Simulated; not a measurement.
# Si2P2, revPBE: a self-consistent calculation at fixed positions

Program: an electronic-structure code (development build), plane waves with its own PAW datasets. The cell is a known structure type with other elements put in, then strained and with its atoms displaced. It was generated, and needn't be a real material.

## Input

Lengths are in Å, energies in eV and positions fractional. Keys for the starting density, mixing and convergence are left out.

```yaml
crystal:
  lattice:
    - [3.885009, 0.042036, -0.045257]
    - [1.890633, -4.836131, -0.079027]
    - [0.040769, -0.041173, -3.489147]
  atoms:
    - { symbol: Si, position: [0.412074, 0.240024, 0.824147] }
    - { symbol: Si, position: [0.540338, 0.819928, 0.129181] }
    - { symbol: P, position: [0.14578, 0.692111, 0.718902] }
    - { symbol: P, position: [0.872683, 0.197787, 0.366327] }
kpoints:
  mp_grid: { grid: [5, 4, 5], shift: [0.5, 0.0, 0.5] }
magnetization:
  spin_polarized: false
scf:
  occupations: { method: gaussian, width: 0.0243 }
  lower_state_search: "off"
hamiltonian:
  pseudopotentials: { kind: paw }
  xc: revpbe
basis:
  ecutwfc: 420
```

## Result

- Free energy: -2790.2733 eV per cell, -697.5683 eV per atom (its zero depends on the PAW datasets)
- Energy extrapolated to zero smearing: -2790.2730 eV per cell
- Valence electrons: 18
- k-points at the start of the run: 51
- Spin: not polarised

Electrons near each atom are the smooth valence density's integral over a sphere (radii in Å: Si 1.40, P 1.39). The spheres may overlap, only waves up to 11 Å⁻¹ are summed, and the values aren't ionic charges.

| Atom | Electrons |
|---|---|
| Si 1 | 3.59 |
| Si 2 | 3.28 |
| P 3 | 4.58 |
| P 4 | 4.47 |

Long-wave Fourier components of the smooth valence density, as its integral over the cell times exp(-iG·r), in electrons:

| h k l | d, Å | Re | Im |
|---|---|---|---|
| 0 1 0 | 4.855 | 1.05 | -0.27 |
| 1 0 0 | 3.633 | 0.25 | -0.64 |
| 1 1 0 | 3.579 | 1.55 | 1.12 |
| 0 0 1 | 3.488 | -0.25 | 0.85 |
| 0 1 1 | 2.865 | -1.04 | -0.25 |
| 0 1 -1 | 2.801 | 1.25 | 1.90 |
| 1 1 1 | 2.537 | -3.11 | -0.18 |
| 1 0 1 | 2.533 | 0.56 | -0.43 |
| 1 -1 0 | 2.514 | -1.50 | 0.69 |
| 1 0 -1 | 2.500 | -2.83 | -0.39 |
| 1 1 -1 | 2.460 | 0.67 | 0.24 |
| 1 2 0 | 2.460 | -0.57 | -0.95 |
| 0 2 0 | 2.428 | -2.05 | -0.97 |
| 1 2 1 | 2.042 | -0.29 | -0.04 |

This state isn't known to be the ground state.
